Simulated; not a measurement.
# Dy2Ru4Si4, r2SCAN: a self-consistent calculation at fixed positions

Program: an electronic-structure code (development build), plane waves with its own PAW datasets. The cell is strained, with displaced atoms. It was generated, and needn't be a real material.

## Input

Lengths are in Å, energies in eV and positions fractional. Keys for the starting density, mixing and convergence are left out.

```yaml
crystal:
  lattice:
    - [-2.124621, 6.271705, 4.760793]
    - [4.218646, -0.002599, -0.01002]
    - [2.119424, 2.092419, -4.765517]
  atoms:
    - { symbol: Dy, position: [0.979218, 0.008944, 0.958465] }
    - { symbol: Dy, position: [0.493397, 0.996397, 0.502989] }
    - { symbol: Ru, position: [0.372928, 0.244645, 0.879175] }
    - { symbol: Ru, position: [0.867814, 0.264669, 0.371527] }
    - { symbol: Ru, position: [0.130991, 0.720288, 0.629805] }
    - { symbol: Ru, position: [0.628684, 0.736564, 0.130751] }
    - { symbol: Si, position: [0.176216, 0.338355, 0.481165] }
    - { symbol: Si, position: [0.69155, 0.350314, 0.981805] }
    - { symbol: Si, position: [0.321232, 0.643752, 0.041867] }
    - { symbol: Si, position: [0.824174, 0.678774, 0.508274] }
kpoints:
  mp_grid: { grid: [3, 5, 4], shift: [0.5, 0.0, 0.5] }
magnetization:
  spin_polarized: false
scf:
  occupations: { method: fermi_dirac }
  lower_state_search: standard
hamiltonian:
  pseudopotentials: { kind: paw }
  xc: r2scan
basis:
  ecutwfc: 500
```

## Result

- Free energy: -47353.9928 eV per cell, -4735.3993 eV per atom (its zero depends on the PAW datasets)
- Energy extrapolated to zero smearing: -47353.6579 eV per cell
- Valence electrons: 120
- k-points at the start of the run: 30
- Spin: not polarised

Electrons near each atom are the smooth valence density's integral over a sphere (radii in Å: Dy 1.40, Ru 1.40, Si 1.40). The spheres may overlap, only waves up to 11 Å⁻¹ are summed, and the values aren't ionic charges.

| Atom | Electrons |
|---|---|
| Dy 1 | 17.81 |
| Dy 2 | 17.78 |
| Ru 3 | 15.57 |
| Ru 4 | 15.77 |
| Ru 5 | 15.65 |
| Ru 6 | 15.68 |
| Si 7 | 4.13 |
| Si 8 | 4.14 |
| Si 9 | 4.00 |
| Si 10 | 4.28 |

Long-wave Fourier components of the smooth valence density, as its integral over the cell times exp(-iG·r), in electrons:

| h k l | d, Å | Re | Im |
|---|---|---|---|
| 1 0 0 | 7.654 | -0.30 | 1.91 |
| 0 0 1 | 5.058 | -0.24 | 3.52 |
| 1 0 -1 | 4.759 | -22.9 | -2.00 |
| 1 -1 -1 | 3.864 | 29.1 | -0.80 |
| 0 1 0 | 3.850 | 21.4 | -0.63 |
| 1 0 1 | 3.830 | 26.3 | 6.12 |
| 2 0 0 | 3.827 | 21.1 | 5.23 |
| 0 1 1 | 3.697 | 1.19 | 2.76 |
| 1 -1 0 | 3.694 | -1.97 | 2.35 |
| 2 0 -1 | 3.464 | 0.03 | -1.32 |
| 2 -1 -1 | 3.246 | 1.77 | -0.46 |
| 1 1 0 | 3.231 | -1.50 | 0.11 |
| 2 -1 0 | 2.972 | -9.41 | 6.69 |
| 1 1 1 | 2.968 | -9.94 | 3.05 |

This state isn't known to be the ground state.
